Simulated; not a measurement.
# SbFe2Na3O6, PBE: a self-consistent calculation at fixed positions

Program: an electronic-structure code (development build), plane waves with its own PAW datasets. The cell is strained, with displaced atoms. It was generated, and needn't be a real material.

## Input

Lengths are in Å, energies in eV and positions fractional. Keys for the starting density, mixing and convergence are left out.

```yaml
crystal:
  lattice:
    - [2.708901, 4.705979, 0.001765]
    - [2.70169, -4.701813, -0.041286]
    - [1.8489, -0.023698, -5.463148]
  atoms:
    - { symbol: Sb, position: [0.992152, 0.998287, 0.000486] }
    - { symbol: Fe, position: [0.657093, 0.33, 0.004689] }
    - { symbol: Fe, position: [0.347491, 0.671647, 0.007593] }
    - { symbol: Na, position: [0.510545, 0.496678, 0.492423] }
    - { symbol: Na, position: [0.839785, 0.170315, 0.501928] }
    - { symbol: Na, position: [0.166263, 0.827875, 0.517677] }
    - { symbol: O, position: [0.63213, 0.948403, 0.210413] }
    - { symbol: O, position: [0.069995, 0.365107, 0.790546] }
    - { symbol: O, position: [0.380837, 0.065168, 0.784111] }
    - { symbol: O, position: [0.935745, 0.611784, 0.205941] }
    - { symbol: O, position: [0.762648, 0.763242, 0.800018] }
    - { symbol: O, position: [0.260151, 0.25822, 0.199176] }
kpoints:
  mp_grid: { grid: [4, 4, 4], shift: [0.0, 0.5, 0.0] }
magnetization:
  spin_polarized: false
scf:
  occupations: { method: fermi_dirac }
  lower_state_search: "off"
hamiltonian:
  pseudopotentials: { kind: paw }
  xc: pbe
basis:
  ecutwfc: 420
```

## Result

- Free energy: -23308.5166 eV per cell, -1942.3764 eV per atom (its zero depends on the PAW datasets)
- Energy extrapolated to zero smearing: -23308.4542 eV per cell
- Valence electrons: 110
- k-points at the start of the run: 32
- Spin: not polarised

Electrons near each atom are the smooth valence density's integral over a sphere (radii in Å: Sb 1.40, Fe 1.40, Na 1.40, O 0.95). The spheres may overlap, only waves up to 11 Å⁻¹ are summed, and the values aren't ionic charges.

| Atom | Electrons |
|---|---|
| Sb 1 | 13.86 |
| Fe 2 | 15.55 |
| Fe 3 | 15.52 |
| Na 4 | 8.47 |
| Na 5 | 8.49 |
| Na 6 | 8.45 |
| O 7 | 5.68 |
| O 8 | 5.70 |
| O 9 | 5.64 |
| O 10 | 5.64 |
| O 11 | 5.71 |
| O 12 | 5.65 |

Long-wave Fourier components of the smooth valence density, as its integral over the cell times exp(-iG·r), in electrons:

| h k l | d, Å | Re | Im |
|---|---|---|---|
| 0 0 1 | 5.449 | 25.7 | -0.41 |
| 1 -1 0 | 4.704 | 1.33 | 0.38 |
| 1 0 0 | 4.500 | -1.38 | 1.23 |
| 0 1 0 | 4.484 | 0.48 | -0.96 |
| 0 1 1 | 4.098 | -0.73 | 2.51 |
| 1 0 1 | 4.086 | -1.57 | 2.22 |
| 1 -1 -1 | 3.577 | -0.83 | 0.59 |
| 1 -1 1 | 3.545 | 0.46 | 1.40 |
| 1 0 -1 | 3.068 | -5.32 | -1.10 |
| 0 1 -1 | 3.053 | -1.79 | -1.83 |
| 0 0 2 | 2.725 | 26.9 | -3.12 |
| 0 1 2 | 2.705 | -3.67 | 0.39 |
| 1 0 2 | 2.694 | -7.16 | 0.78 |
| 2 -1 0 | 2.678 | 7.51 | 1.81 |

This state isn't known to be the ground state.
